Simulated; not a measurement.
# DyC2Ni, PBE: a self-consistent calculation at fixed positions

Program: an electronic-structure code (development build), plane waves with its own PAW datasets. The cell matches entry 1540777 of the Crystallography Open Database, at 0.989 times its volume per atom.

## Input

Lengths are in Å, energies in eV and positions fractional. Keys for the starting density, mixing and convergence are left out.

```yaml
crystal:
  lattice:
    - [-3.539245, 0.0, 0.0]
    - [0.0, -2.236939, 2.998195]
    - [0.0, 2.236939, 2.998195]
  atoms:
    - { symbol: Dy, position: [0.0, 0.0, 0.0] }
    - { symbol: C, position: [0.5, 0.145, 0.453] }
    - { symbol: C, position: [0.5, 0.453, 0.145] }
    - { symbol: Ni, position: [0.5, 0.622, 0.622] }
kpoints:
  mp_grid: { grid: [5, 5, 5], shift: [0.0, 0.5, 0.5] }
magnetization:
  spin_polarized: false
scf:
  occupations: { method: fermi_dirac }
  lower_state_search: "off"
hamiltonian:
  pseudopotentials: { kind: paw }
  xc: pbe
basis:
  ecutwfc: 420
```

## Result

- Free energy: -16944.4773 eV per cell, -4236.1193 eV per atom (its zero depends on the PAW datasets)
- Energy extrapolated to zero smearing: -16944.0981 eV per cell
- Valence electrons: 46
- k-points at the start of the run: 27
- Spin: not polarised

Electrons near each atom are the smooth valence density's integral over a sphere (radii in Å: Dy 1.40, C 1.06, Ni 1.38). The spheres may overlap, only waves up to 11 Å⁻¹ are summed, and the values aren't ionic charges.

| Atom | Electrons |
|---|---|
| Dy 1 | 18.01 |
| C 2 | 4.25 |
| C 3 | 4.25 |
| Ni 4 | 18.52 |

Long-wave Fourier components of the smooth valence density, as its integral over the cell times exp(-iG·r), in electrons:

| h k l | d, Å | Re | Im |
|---|---|---|---|
| 0 0 1 | 3.586 | 2.72 | 7.25 |
| 0 1 0 | 3.586 | 2.72 | 7.25 |
| 1 0 0 | 3.539 | -5.94 | 0.00 |
| 0 1 1 | 2.998 | 9.28 | -10.9 |
| 1 0 1 | 2.519 | 20.5 | -6.55 |
| 1 0 -1 | 2.519 | 20.5 | 6.55 |
| 1 1 0 | 2.519 | 20.5 | -6.55 |
| 1 -1 0 | 2.519 | 20.5 | 6.55 |
| 1 1 1 | 2.288 | 12.3 | 9.71 |
| 1 -1 -1 | 2.288 | 12.3 | -9.71 |
| 0 1 -1 | 2.237 | 20.1 | 0.00 |
| 1 1 -1 | 1.891 | -1.11 | 0.00 |
| 1 -1 1 | 1.891 | -1.11 | 0.00 |
| 0 1 2 | 1.825 | 14.9 | 7.85 |

This state isn't known to be the ground state.
